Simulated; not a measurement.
# U2Si2O8, PBE: a self-consistent calculation at fixed positions

Program: an electronic-structure code (development build), plane waves with its own PAW datasets. The cell matches entry 9000080 of the Crystallography Open Database, at 1.045 times its volume per atom.

## Input

Lengths are in Å, energies in eV and positions fractional. Keys for the starting density, mixing and convergence are left out.

```yaml
crystal:
  lattice:
    - [-3.549657, 3.549657, 3.178199]
    - [3.549657, -3.549657, 3.178199]
    - [3.549657, 3.549657, -3.178199]
  atoms:
    - { symbol: U, position: [0.0, 0.0, 0.0] }
    - { symbol: U, position: [0.75, 0.25, 0.5] }
    - { symbol: Si, position: [0.5, 0.5, 0.0] }
    - { symbol: Si, position: [0.25, 0.75, 0.5] }
    - { symbol: O, position: [0.527, 0.347, 0.18] }
    - { symbol: O, position: [0.097, 0.417, 0.32] }
    - { symbol: O, position: [0.167, 0.347, 0.82] }
    - { symbol: O, position: [0.097, 0.777, 0.68] }
    - { symbol: O, position: [0.223, 0.903, 0.32] }
    - { symbol: O, position: [0.653, 0.473, 0.82] }
    - { symbol: O, position: [0.583, 0.903, 0.68] }
    - { symbol: O, position: [0.653, 0.833, 0.18] }
kpoints:
  mp_grid: { grid: [4, 4, 4], shift: [0.0, 0.0, 0.0] }
magnetization:
  spin_polarized: false
scf:
  occupations: { method: tetrahedron }
  lower_state_search: "off"
hamiltonian:
  pseudopotentials: { kind: paw }
  xc: pbe
basis:
  ecutwfc: 420
```

## Result

- Free energy: -34006.0239 eV per cell, -2833.8353 eV per atom (its zero depends on the PAW datasets)
- Valence electrons: 84
- k-points at the start of the run: 13
- Spin: not polarised

Electrons near each atom are the smooth valence density's integral over a sphere (radii in Å: U 1.40, Si 1.40, O 0.95). The spheres may overlap, only waves up to 11 Å⁻¹ are summed, and the values aren't ionic charges.

| Atom | Electrons |
|---|---|
| U 1 | 10.74 |
| U 2 | 10.74 |
| Si 3 | 7.68 |
| Si 4 | 7.68 |
| O 5 | 5.84 |
| O 6 | 5.84 |
| O 7 | 5.84 |
| O 8 | 5.84 |
| O 9 | 5.84 |
| O 10 | 5.84 |
| O 11 | 5.84 |
| O 12 | 5.84 |

Long-wave Fourier components of the smooth valence density, as the integral over the cell of the density times exp(-iG·r), in electrons:

| h k l | d, Å | Re | Im |
|---|---|---|---|
| 0 1 0 | 4.736 | 3.16 | -3.16 |
| 0 1 -1 | 4.736 | 3.16 | 3.16 |
| 1 0 0 | 4.736 | 3.16 | 3.16 |
| 1 0 -1 | 4.736 | 3.16 | -3.16 |
| 1 -1 1 | 3.550 | 23.7 | 0.00 |
| 1 -1 -1 | 3.550 | 23.7 | 0.00 |
| 0 1 1 | 2.840 | -2.33 | -2.33 |
| 0 1 -2 | 2.840 | -2.33 | 2.33 |
| 1 0 1 | 2.840 | -2.33 | 2.33 |
| 1 0 -2 | 2.840 | -2.33 | -2.33 |
| 1 -2 0 | 2.840 | -2.33 | 2.33 |
| 1 -2 1 | 2.840 | -2.33 | -2.33 |
| 2 -1 0 | 2.840 | -2.33 | 2.33 |
| 2 -1 -1 | 2.840 | -2.33 | -2.33 |

This state isn't known to be the ground state.
